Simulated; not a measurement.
# SnPdHf, r2SCAN0: a self-consistent calculation at fixed positions

Program: an electronic-structure code (development build), plane waves with its own PAW datasets. The cell is a known structure type with other elements put in, then strained and with its atoms displaced. It was generated, and needn't be a real material.

## Input

Lengths are in Å, energies in eV and positions fractional. Keys for the starting density, mixing and convergence are left out.

```yaml
crystal:
  lattice:
    - [0.011154, 3.120716, 3.083552]
    - [3.316481, -0.025615, 3.12032]
    - [3.384455, 3.225458, -0.093589]
  atoms:
    - { symbol: Sn, position: [0.019265, 0.038633, 0.974748] }
    - { symbol: Pd, position: [0.538027, 0.466622, 0.506295] }
    - { symbol: Hf, position: [0.250243, 0.261276, 0.20491] }
kpoints:
  mp_grid: { grid: [3, 3, 3], shift: [0, 0, 0] }
magnetization:
  spin_polarized: false
scf:
  occupations: { method: cold, width: 0.0225 }
hamiltonian:
  pseudopotentials: { kind: paw }
  xc: r2scan0
basis:
  ecutwfc: 500
```

## Result

The hybrid ran on the mesh above. Its free energy and density were then corrected to a 5×5×5 mesh, by adding the change that an r2SCAN run showed between the two meshes.

- Free energy: -28751.4632 eV per cell, -9583.8211 eV per atom (its zero depends on the PAW datasets)
- Valence electrons: 58
- k-points at the start of the run: 14
- Spin: not polarised

Electrons near each atom are the smooth valence density's integral over a sphere (radii in Å: Sn 1.40, Pd 1.40, Hf 1.40). The spheres may overlap, only waves up to 11 Å⁻¹ are summed, and the values aren't ionic charges.

| Atom | Electrons |
|---|---|
| Sn 1 | 12.57 |
| Pd 2 | 17.40 |
| Hf 3 | 24.04 |

Long-wave Fourier components of the smooth valence density, as the integral over the cell of the density times exp(-iG·r), in electrons:

| h k l | d, Å | Re | Im |
|---|---|---|---|
| 0 0 1 | 3.825 | 1.56 | -16.9 |
| 0 1 0 | 3.723 | -5.20 | -24.6 |
| 1 1 1 | 3.676 | -8.12 | 17.9 |
| 1 0 0 | 3.660 | -3.54 | -17.3 |
| 0 1 1 | 3.344 | 3.24 | -2.53 |
| 1 0 1 | 3.183 | 3.07 | -8.12 |
| 1 1 0 | 3.146 | 2.28 | -2.09 |
| 1 1 2 | 2.333 | 27.8 | 5.44 |
| 1 0 -1 | 2.311 | 28.4 | -7.47 |
| 0 1 -1 | 2.285 | 27.5 | -5.09 |
| 1 -1 0 | 2.279 | 28.0 | -2.13 |
| 1 2 1 | 2.272 | 28.0 | 0.52 |
| 2 1 1 | 2.193 | 26.7 | -1.67 |
| 0 1 2 | 2.027 | -8.06 | 10.2 |

This state isn't known to be the ground state.
